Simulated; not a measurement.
# CrSe2, r2SCAN: a self-consistent calculation at fixed positions

Program: an electronic-structure code (development build), plane waves with its own PAW datasets. The cell is a known structure type with other elements put in, then strained and with its atoms displaced. It was generated, and needn't be a real material.

## Input

Lengths are in Å, energies in eV and positions fractional. Keys for the starting density, mixing and convergence are left out.

```yaml
crystal:
  lattice:
    - [1.72849, 3.016834, -0.060602]
    - [-1.776828, 3.044741, -0.050332]
    - [-0.016537, -0.103122, 5.549521]
  atoms:
    - { symbol: Cr, position: [0.972521, 0.012163, 0.010981] }
    - { symbol: Se, position: [0.330379, 0.364866, 0.247305] }
    - { symbol: Se, position: [0.708569, 0.667631, 0.752703] }
kpoints:
  mp_grid: { grid: [6, 6, 3], shift: [0.5, 0.0, 0.5] }
magnetization:
  spin_polarized: false
scf:
  occupations: { method: fermi_dirac, width: 0.0109 }
  lower_state_search: "off"
hamiltonian:
  pseudopotentials: { kind: paw }
  xc: r2scan
basis:
  ecutwfc: 500
```

## Result

- Free energy: -14339.3868 eV per cell, -4779.7956 eV per atom (its zero depends on the PAW datasets)
- Energy extrapolated to zero smearing: -14339.3856 eV per cell
- Valence electrons: 46
- k-points at the start of the run: 54
- Spin: not polarised

Electrons near each atom are the smooth valence density's integral over a sphere (radii in Å: Cr 1.40, Se 1.40). The spheres may overlap, only waves up to 11 Å⁻¹ are summed, and the values aren't ionic charges.

| Atom | Electrons |
|---|---|
| Cr 1 | 13.63 |
| Se 2 | 15.17 |
| Se 3 | 15.09 |

Long-wave Fourier components of the smooth valence density, as the integral over the cell of the density times exp(-iG·r), in electrons:

| h k l | d, Å | Re | Im |
|---|---|---|---|
| 0 0 1 | 5.547 | 12.6 | -0.84 |
| 0 1 0 | 3.055 | -3.26 | 0.58 |
| 1 1 0 | 3.029 | -2.10 | 3.59 |
| 1 0 0 | 3.013 | 1.17 | 2.64 |
| 0 0 2 | 2.773 | -11.9 | -1.21 |
| 1 1 -1 | 2.701 | -8.27 | 5.33 |
| 0 1 -1 | 2.691 | 24.8 | -1.71 |
| 1 0 -1 | 2.674 | 26.7 | -0.17 |
| 0 1 1 | 2.661 | -7.94 | 0.45 |
| 1 0 1 | 2.621 | -9.94 | 3.17 |
| 1 1 1 | 2.618 | 24.5 | -3.38 |
| 1 1 -2 | 2.084 | 14.7 | -0.20 |
| 0 1 -2 | 2.067 | 16.5 | -0.57 |
| 1 0 -2 | 2.065 | 12.9 | 1.26 |

This state isn't known to be the ground state. Spin polarisation was switched off, and a magnetic state may lie much lower.
